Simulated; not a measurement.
# Zn2Fe4O8, PBE +U: a self-consistent calculation at fixed positions

Program: an electronic-structure code (development build), plane waves with its own PAW datasets. The cell matches entry 9012441 of the Crystallography Open Database, at 0.998 times its volume per atom.

## Input

Lengths are in Å, energies in eV and positions fractional. Keys for the starting density, mixing and convergence are left out.

```yaml
crystal:
  lattice:
    - [0.0, 4.20483797, 4.20483797]
    - [4.20483797, 0.0, 4.20483797]
    - [4.20483797, 4.20483797, 0.0]
  atoms:
    - { symbol: Zn, position: [0.0, 0.0, 0.0] }
    - { symbol: Zn, position: [0.25, 0.25, 0.25] }
    - { symbol: Fe, position: [0.625, 0.625, 0.625] }
    - { symbol: Fe, position: [0.125, 0.625, 0.625] }
    - { symbol: Fe, position: [0.625, 0.625, 0.125] }
    - { symbol: Fe, position: [0.625, 0.125, 0.625] }
    - { symbol: O, position: [0.38, 0.38, 0.38] }
    - { symbol: O, position: [0.39, 0.87, 0.87] }
    - { symbol: O, position: [0.38, 0.38, 0.86] }
    - { symbol: O, position: [0.87, 0.39, 0.87] }
    - { symbol: O, position: [0.86, 0.38, 0.38] }
    - { symbol: O, position: [0.87, 0.87, 0.87] }
    - { symbol: O, position: [0.38, 0.86, 0.38] }
    - { symbol: O, position: [0.87, 0.87, 0.39] }
kpoints:
  mp_grid: { grid: [4, 4, 4], shift: [0.0, 0.0, 0.0] }
magnetization:
  spin_polarized: true
scf:
  occupations: { method: fermi_dirac }
hamiltonian:
  pseudopotentials: { kind: paw }
  xc: pbe
  hubbard:
    projectors: all-electron-ortho-atomic
    sites: [{ species: Fe, l: d, u_eff: 4.08 }]
basis:
  ecutwfc: 420
```

## Result

- Free energy: -29090.4217 eV per cell, -2077.8873 eV per atom (its zero depends on the PAW datasets)
- Energy extrapolated to zero smearing: -29090.4215 eV per cell
- Valence electrons: 136
- k-points at the start of the run: 36 (the crystal's symmetry wasn't imposed)
- Spin: collinear
- Total spin moment of the cell: about 0.0 μB

Electrons near each atom are the smooth valence density's integral over a sphere (radii in Å: Zn 1.40, Fe 1.40, O 0.95). The spheres may overlap, only waves up to 11 Å⁻¹ are summed, and the values aren't ionic charges. The spin moments are the program's own, from other spheres that don't overlap.

| Atom | Electrons | Spin moment, μB |
|---|---|---|
| Zn 1 | 12.26 | 0.00 |
| Zn 2 | 12.26 | 0.00 |
| Fe 3 | 15.56 | 3.94 |
| Fe 4 | 15.56 | 3.94 |
| Fe 5 | 15.56 | -3.94 |
| Fe 6 | 15.56 | -3.94 |
| O 7 | 5.72 | -0.10 |
| O 8 | 5.72 | -0.10 |
| O 9 | 5.72 | 0.10 |
| O 10 | 5.72 | 0.10 |
| O 11 | 5.72 | -0.10 |
| O 12 | 5.72 | -0.10 |
| O 13 | 5.72 | 0.10 |
| O 14 | 5.72 | 0.10 |

Long-wave Fourier components of the smooth valence density, as its integral over the cell times exp(-iG·r), in electrons:

| h k l | d, Å | Re | Im |
|---|---|---|---|
| 0 0 1 | 4.855 | -10.4 | 10.4 |
| 0 1 0 | 4.855 | -10.4 | 10.4 |
| 1 0 0 | 4.855 | -10.4 | 10.4 |
| 1 1 1 | 4.855 | -10.4 | -10.4 |
| 0 1 -1 | 2.973 | 16.8 | 0.00 |
| 1 0 -1 | 2.973 | 16.8 | 0.00 |
| 1 1 2 | 2.973 | 16.8 | 0.00 |
| 1 -1 0 | 2.973 | 16.8 | 0.00 |
| 1 2 1 | 2.973 | 16.8 | 0.00 |
| 2 1 1 | 2.973 | 16.8 | 0.00 |
| 0 1 2 | 2.536 | 21.5 | 21.5 |
| 0 2 1 | 2.536 | 21.5 | 21.5 |
| 1 0 2 | 2.536 | 21.5 | 21.5 |
| 1 1 -1 | 2.536 | 21.5 | -21.5 |

This state isn't known to be the ground state.
